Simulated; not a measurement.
# F6KNiCs2, r2SCAN: a self-consistent calculation at fixed positions

Program: an electronic-structure code (development build), plane waves with its own PAW datasets. The cell is a known structure type with other elements put in, then strained and with its atoms displaced. It was generated, and needn't be a real material.

## Input

Lengths are in Å, energies in eV and positions fractional. Keys for the starting density, mixing and convergence are left out.

```yaml
crystal:
  lattice:
    - [0.01322, 4.677889, 4.666463]
    - [4.659174, 0.018031, 4.661652]
    - [4.672898, 4.686802, 0.004307]
  atoms:
    - { symbol: F, position: [0.762435, 0.230532, 0.237229] }
    - { symbol: F, position: [0.225403, 0.774253, 0.231596] }
    - { symbol: F, position: [0.221886, 0.78095, 0.759564] }
    - { symbol: F, position: [0.775736, 0.231025, 0.768244] }
    - { symbol: F, position: [0.229412, 0.232068, 0.767793] }
    - { symbol: F, position: [0.759088, 0.779428, 0.237095] }
    - { symbol: K, position: [0.500918, 0.495113, 0.510182] }
    - { symbol: Ni, position: [0.007904, 0.990659, 0.998801] }
    - { symbol: Cs, position: [0.251414, 0.254294, 0.248159] }
    - { symbol: Cs, position: [0.746959, 0.74629, 0.761447] }
kpoints:
  mp_grid: { grid: [4, 4, 4], shift: [0.5, 0.5, 0.5] }
magnetization:
  spin_polarized: false
scf:
  occupations: { method: methfessel_paxton, width: 0.0325 }
  lower_state_search: "off"
hamiltonian:
  pseudopotentials: { kind: paw }
  xc: r2scan
basis:
  ecutwfc: 500
```

## Result

- Free energy: -23624.7102 eV per cell, -2362.4710 eV per atom (its zero depends on the PAW datasets)
- Energy extrapolated to zero smearing: -23624.7097 eV per cell
- Valence electrons: 87
- k-points at the start of the run: 32
- Spin: not polarised

Electrons near each atom are the smooth valence density's integral over a sphere (radii in Å: F 0.96, K 1.40, Ni 1.38, Cs 1.40). The spheres may overlap, only waves up to 11 Å⁻¹ are summed, and the values aren't ionic charges.

| Atom | Electrons |
|---|---|
| F 1 | 6.63 |
| F 2 | 6.64 |
| F 3 | 6.65 |
| F 4 | 6.64 |
| F 5 | 6.64 |
| F 6 | 6.64 |
| K 7 | 7.91 |
| Ni 8 | 16.90 |
| Cs 9 | 6.68 |
| Cs 10 | 6.67 |

Long-wave Fourier components of the smooth valence density, as its integral over the cell times exp(-iG·r), in electrons:

| h k l | d, Å | Re | Im |
|---|---|---|---|
| 1 1 1 | 5.400 | 13.8 | 0.50 |
| 0 0 1 | 5.394 | 13.0 | 0.54 |
| 1 0 0 | 5.380 | 13.6 | -0.60 |
| 0 1 0 | 5.372 | 14.3 | 0.51 |
| 1 0 1 | 4.673 | 24.6 | 0.23 |
| 1 1 0 | 4.662 | 24.5 | 0.18 |
| 0 1 1 | 4.659 | 24.4 | 0.60 |
| 1 1 2 | 3.309 | 15.4 | -1.16 |
| 2 1 1 | 3.304 | 15.7 | 0.00 |
| 0 1 -1 | 3.297 | 15.4 | 1.32 |
| 1 0 -1 | 3.296 | 15.2 | -1.30 |
| 1 2 1 | 3.295 | 15.7 | 1.09 |
| 1 -1 0 | 3.290 | 15.7 | -1.90 |
| 2 1 2 | 2.823 | 6.04 | 0.32 |

This state isn't known to be the ground state.
